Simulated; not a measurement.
# BrI3GaCu, PBE: a self-consistent calculation at fixed positions

Program: an electronic-structure code (development build), plane waves with its own PAW datasets. The cell is a crystal's, with a point defect. It was generated, and needn't be a real material.

## Input

Lengths are in Å, energies in eV and positions fractional. Keys for the starting density, mixing and convergence are left out.

```yaml
crystal:
  lattice:
    - [0.020702, 6.006272, 0.09911]
    - [6.210372, 0.020702, -0.046543]
    - [3.159236, 2.920432, -5.603663]
  atoms:
    - { symbol: Br, position: [0.639601, 0.665747, 0.239683] }
    - { symbol: I, position: [0.372637, 0.900414, 0.765509] }
    - { symbol: I, position: [0.090317, 0.192193, 0.243721] }
    - { symbol: I, position: [0.858925, 0.33996, 0.742996] }
    - { symbol: Ga, position: [0.71812, 0.280834, 0.512073] }
    - { symbol: Cu, position: [0.497174, 0.540836, 0.99135] }
kpoints:
  mp_grid: { grid: [4, 4, 3], shift: [0.5, 0.5, 0.5] }
magnetization:
  spin_polarized: false
scf:
  occupations: { method: fermi_dirac }
  lower_state_search: "off"
hamiltonian:
  pseudopotentials: { kind: paw }
  xc: pbe
basis:
  ecutwfc: 420
```

## Result

- Free energy: -35731.9648 eV per cell, -5955.3275 eV per atom (its zero depends on the PAW datasets)
- Energy extrapolated to zero smearing: -35731.9648 eV per cell
- Valence electrons: 90
- k-points at the start of the run: 24
- Spin: not polarised

Electrons near each atom are the smooth valence density's integral over a sphere (radii in Å: Br 1.40, I 1.40, Ga 1.40, Cu 1.40). The spheres may overlap, only waves up to 11 Å⁻¹ are summed, and the values aren't ionic charges.

| Atom | Electrons |
|---|---|
| Br 1 | 6.06 |
| I 2 | 15.19 |
| I 3 | 15.16 |
| I 4 | 15.22 |
| Ga 5 | 12.36 |
| Cu 6 | 18.43 |

Long-wave Fourier components of the smooth valence density, as its integral over the cell times exp(-iG·r), in electrons:

| h k l | d, Å | Re | Im |
|---|---|---|---|
| 0 0 1 | 5.627 | 7.70 | 10.6 |
| 0 1 1 | 5.473 | -17.4 | 17.0 |
| 0 1 0 | 5.402 | -12.6 | -18.9 |
| 1 0 0 | 5.372 | -11.9 | 7.96 |
| 1 0 1 | 5.226 | -21.2 | -23.1 |
| 1 1 1 | 4.332 | 13.2 | 2.65 |
| 1 -1 0 | 4.301 | -4.48 | 8.21 |
| 1 -1 -1 | 3.475 | 15.8 | 42.8 |
| 1 1 0 | 3.454 | 23.1 | -39.9 |
| 1 1 2 | 3.411 | 26.1 | 31.9 |
| 1 -1 1 | 3.362 | 31.3 | -26.1 |
| 0 1 2 | 3.233 | -25.4 | 5.73 |
| 1 0 -1 | 3.230 | -9.27 | -1.84 |
| 0 1 -1 | 3.189 | -7.56 | 13.8 |

This state isn't known to be the ground state.
